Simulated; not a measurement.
# C6Sc2Al6, r2SCAN: a self-consistent calculation at fixed positions

Program: an electronic-structure code (development build), plane waves with its own PAW datasets. The cell is a slab in vacuum. It was generated, and needn't be a real material.

## Input

Lengths are in Å, energies in eV and positions fractional. Keys for the starting density, mixing and convergence are left out.

```yaml
crystal:
  lattice:
    - [3.392844, 0.0, 0.0]
    - [-1.704643, 2.931029, 0.0]
    - [0.0, 0.0, 32.04354252]
  atoms:
    - { symbol: C, position: [0.3041, 0.735345, 0.53006471] }
    - { symbol: C, position: [0.630618, 0.293389, 0.26526406] }
    - { symbol: C, position: [0.409664, 0.739641, 0.70906077] }
    - { symbol: C, position: [0.653854, 0.335844, 0.44946189] }
    - { symbol: C, position: [0.331125, 0.625448, 0.3468186] }
    - { symbol: C, position: [0.666715, 0.385619, 0.62160209] }
    - { symbol: Sc, position: [0.014604, 0.998461, 0.40264504] }
    - { symbol: Sc, position: [0.979549, 0.990464, 0.66752822] }
    - { symbol: Al, position: [0.338298, 0.688406, 0.47229085] }
    - { symbol: Al, position: [0.714061, 0.380406, 0.73473595] }
    - { symbol: Al, position: [0.275885, 0.657493, 0.59384137] }
    - { symbol: Al, position: [0.685336, 0.35881, 0.32912145] }
    - { symbol: Al, position: [0.33986, 0.714956, 0.26540937] }
    - { symbol: Al, position: [0.677682, 0.346112, 0.52961351] }
kpoints:
  mp_grid: { grid: [6, 6, 1], shift: [0.5, 0.0, 0.0] }
magnetization:
  spin_polarized: false
scf:
  occupations: { method: fermi_dirac }
  lower_state_search: "off"
hamiltonian:
  pseudopotentials: { kind: paw }
  xc: r2scan
efield:
  axis: 3
  dipole_correction: true
  amplitude: 0.23
basis:
  ecutwfc: 500
```

## Result

- Free energy: -9034.9319 eV per cell, -645.3523 eV per atom (its zero depends on the PAW datasets)
- Energy extrapolated to zero smearing: -9034.8638 eV per cell
- Valence electrons: 64
- k-points at the start of the run: 18
- Spin: not polarised

Electrons near each atom are the smooth valence density's integral over a sphere (radii in Å: C 1.06, Sc 1.40, Al 1.40). The spheres may overlap, only waves up to 11 Å⁻¹ are summed, and the values aren't ionic charges.

| Atom | Electrons |
|---|---|
| C 1 | 4.27 |
| C 2 | 3.99 |
| C 3 | 3.84 |
| C 4 | 3.86 |
| C 5 | 3.83 |
| C 6 | 3.79 |
| Sc 7 | 9.52 |
| Sc 8 | 9.79 |
| Al 9 | 3.04 |
| Al 10 | 2.26 |
| Al 11 | 2.59 |
| Al 12 | 2.91 |
| Al 13 | 2.91 |
| Al 14 | 3.08 |

Long-wave Fourier components of the smooth valence density, as its integral over the cell times exp(-iG·r), in electrons:

| h k l | d, Å | Re | Im |
|---|---|---|---|
| 0 0 1 | 32.044 | -38.9 | 1.14 |
| 0 0 2 | 16.022 | -4.21 | -0.02 |
| 0 0 3 | 10.681 | 17.9 | -5.45 |
| 0 0 4 | 8.011 | -4.48 | 11.3 |
| 0 0 5 | 6.409 | -4.10 | -8.41 |
| 0 0 6 | 5.341 | 0.05 | -3.53 |
| 0 0 7 | 4.578 | 2.35 | 12.3 |
| 0 0 8 | 4.005 | 0.40 | -9.34 |
| 0 0 9 | 3.560 | -0.44 | 2.02 |
| 0 0 10 | 3.204 | -1.90 | -0.67 |
| 1 -1 0 | 2.940 | 3.82 | -1.62 |
| 1 0 0 | 2.933 | 2.84 | 0.38 |
| 0 1 0 | 2.931 | 5.23 | 1.22 |
| 1 -1 1 | 2.928 | -4.81 | 3.64 |

This state isn't known to be the ground state.
